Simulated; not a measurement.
# Co2Cl4, r2SCAN: a self-consistent calculation at fixed positions

Program: an electronic-structure code (development build), plane waves with its own PAW datasets. The cell is a known structure type with other elements put in, at an estimated volume. It was generated, and needn't be a real material.

## Input

Lengths are in Å, energies in eV and positions fractional. Keys for the starting density, mixing and convergence are left out.

```yaml
crystal:
  lattice:
    - [5.520069, 0.0, 0.0]
    - [0.0, 5.520069, 0.0]
    - [0.0, 0.0, 3.642649]
  atoms:
    - { symbol: Co, position: [0.0, 0.0, 0.0] }
    - { symbol: Co, position: [0.5, 0.5, 0.5] }
    - { symbol: Cl, position: [0.303, 0.303, 0.0] }
    - { symbol: Cl, position: [0.197, 0.803, 0.5] }
    - { symbol: Cl, position: [0.697, 0.697, 0.0] }
    - { symbol: Cl, position: [0.803, 0.197, 0.5] }
kpoints:
  mp_grid: { grid: [3, 3, 5], shift: [0.0, 0.0, 0.0] }
magnetization:
  spin_polarized: false
scf:
  occupations: { method: fermi_dirac }
  lower_state_search: "off"
hamiltonian:
  pseudopotentials: { kind: paw }
  xc: r2scan
basis:
  ecutwfc: 500
```

## Result

- Free energy: -14600.7439 eV per cell, -2433.4573 eV per atom (its zero depends on the PAW datasets)
- Energy extrapolated to zero smearing: -14600.6549 eV per cell
- Valence electrons: 62
- k-points at the start of the run: 9
- Spin: not polarised

Electrons near each atom are the smooth valence density's integral over a sphere (radii in Å: Co 1.39, Cl 1.28). The spheres may overlap, only waves up to 11 Å⁻¹ are summed, and the values aren't ionic charges.

| Atom | Electrons |
|---|---|
| Co 1 | 16.49 |
| Co 2 | 16.49 |
| Cl 3 | 6.27 |
| Cl 4 | 6.27 |
| Cl 5 | 6.27 |
| Cl 6 | 6.27 |

Long-wave Fourier components of the smooth valence density, as its integral over the cell times exp(-iG·r), in electrons:

| h k l | d, Å | Re | Im |
|---|---|---|---|
| 1 1 0 | 3.903 | 29.7 | 0.00 |
| 1 -1 0 | 3.903 | 29.7 | 0.00 |
| 0 1 1 | 3.040 | 20.6 | 0.00 |
| 0 1 -1 | 3.040 | 20.6 | 0.00 |
| 1 0 1 | 3.040 | 20.6 | 0.00 |
| 1 0 -1 | 3.040 | 20.6 | 0.00 |
| 0 2 0 | 2.760 | 14.5 | 0.00 |
| 2 0 0 | 2.760 | 14.5 | 0.00 |
| 1 1 1 | 2.663 | -10.3 | 0.00 |
| 1 1 -1 | 2.663 | -10.3 | 0.00 |
| 1 -1 1 | 2.663 | 10.3 | 0.00 |
| 1 -1 -1 | 2.663 | 10.3 | 0.00 |
| 1 2 0 | 2.469 | 5.82 | 0.00 |
| 1 -2 0 | 2.469 | -5.82 | 0.00 |

This state isn't known to be the ground state.
